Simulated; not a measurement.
# Y2As4In2Sc4, r2SCAN: a self-consistent calculation at fixed positions

Program: an electronic-structure code (development build), plane waves with its own PAW datasets. The cell is a known structure type with other elements put in, at an estimated volume. It was generated, and needn't be a real material.

## Input

Lengths are in Å, energies in eV and positions fractional. Keys for the starting density, mixing and convergence are left out.

```yaml
crystal:
  lattice:
    - [0.0, 0.0, 6.401936]
    - [6.39061, 0.0, 0.0]
    - [3.195305, 7.214672, -3.200968]
  atoms:
    - { symbol: "Y", position: [0.25, 0.0, 0.0] }
    - { symbol: "Y", position: [0.75, 0.0, 0.0] }
    - { symbol: As, position: [0.60102, 0.61508, 0.20204] }
    - { symbol: As, position: [0.39898, 0.38492, 0.79796] }
    - { symbol: As, position: [0.89898, 0.81712, 0.79796] }
    - { symbol: As, position: [0.10102, 0.18288, 0.20204] }
    - { symbol: In, position: [0.75, 0.5, 0.0] }
    - { symbol: In, position: [0.25, 0.5, 0.0] }
    - { symbol: Sc, position: [0.8239, 0.41513, 0.6478] }
    - { symbol: Sc, position: [0.1761, 0.58487, 0.3522] }
    - { symbol: Sc, position: [0.6761, 0.06293, 0.3522] }
    - { symbol: Sc, position: [0.3239, 0.93707, 0.6478] }
kpoints:
  mp_grid: { grid: [3, 3, 3], shift: [0.0, 0.0, 0.0] }
magnetization:
  spin_polarized: false
scf:
  occupations: { method: methfessel_paxton, width: 0.042 }
  lower_state_search: "off"
hamiltonian:
  pseudopotentials: { kind: paw }
  xc: r2scan
basis:
  ecutwfc: 500
```

## Result

- Free energy: -46965.4592 eV per cell, -3913.7883 eV per atom (its zero depends on the PAW datasets)
- Energy extrapolated to zero smearing: -46965.4589 eV per cell
- Valence electrons: 152
- k-points at the start of the run: 8
- Spin: not polarised

Electrons near each atom are the smooth valence density's integral over a sphere (radii in Å: Y 1.40, As 1.40, In 1.40, Sc 1.40). The spheres may overlap, only waves up to 11 Å⁻¹ are summed, and the values aren't ionic charges.

| Atom | Electrons |
|---|---|
| Y 1 | 9.11 |
| Y 2 | 9.11 |
| As 3 | 14.23 |
| As 4 | 14.23 |
| As 5 | 14.23 |
| As 6 | 14.23 |
| In 7 | 11.78 |
| In 8 | 11.78 |
| Sc 9 | 9.24 |
| Sc 10 | 9.24 |
| Sc 11 | 9.24 |
| Sc 12 | 9.24 |

Long-wave Fourier components of the smooth valence density, as its integral over the cell times exp(-iG·r), in electrons:

| h k l | d, Å | Re | Im |
|---|---|---|---|
| 0 0 1 | 7.215 | 35.3 | 0.00 |
| 0 1 0 | 5.843 | -12.3 | 0.00 |
| 0 1 1 | 5.843 | -12.3 | 0.00 |
| 0 1 2 | 3.843 | -3.43 | 0.00 |
| 0 1 -1 | 3.843 | -3.43 | 0.00 |
| 1 1 1 | 3.832 | -19.4 | 0.00 |
| 1 1 -1 | 3.832 | 19.4 | 0.00 |
| 1 -1 0 | 3.832 | 19.4 | 0.00 |
| 1 -1 -2 | 3.832 | -19.4 | 0.00 |
| 0 0 2 | 3.607 | -14.7 | 0.00 |
| 2 0 -1 | 3.201 | 41.2 | 0.00 |
| 0 2 1 | 3.195 | -37.1 | 0.00 |
| 2 0 0 | 2.926 | -27.5 | 0.00 |
| 2 0 -2 | 2.926 | -27.5 | 0.00 |

This state isn't known to be the ground state.
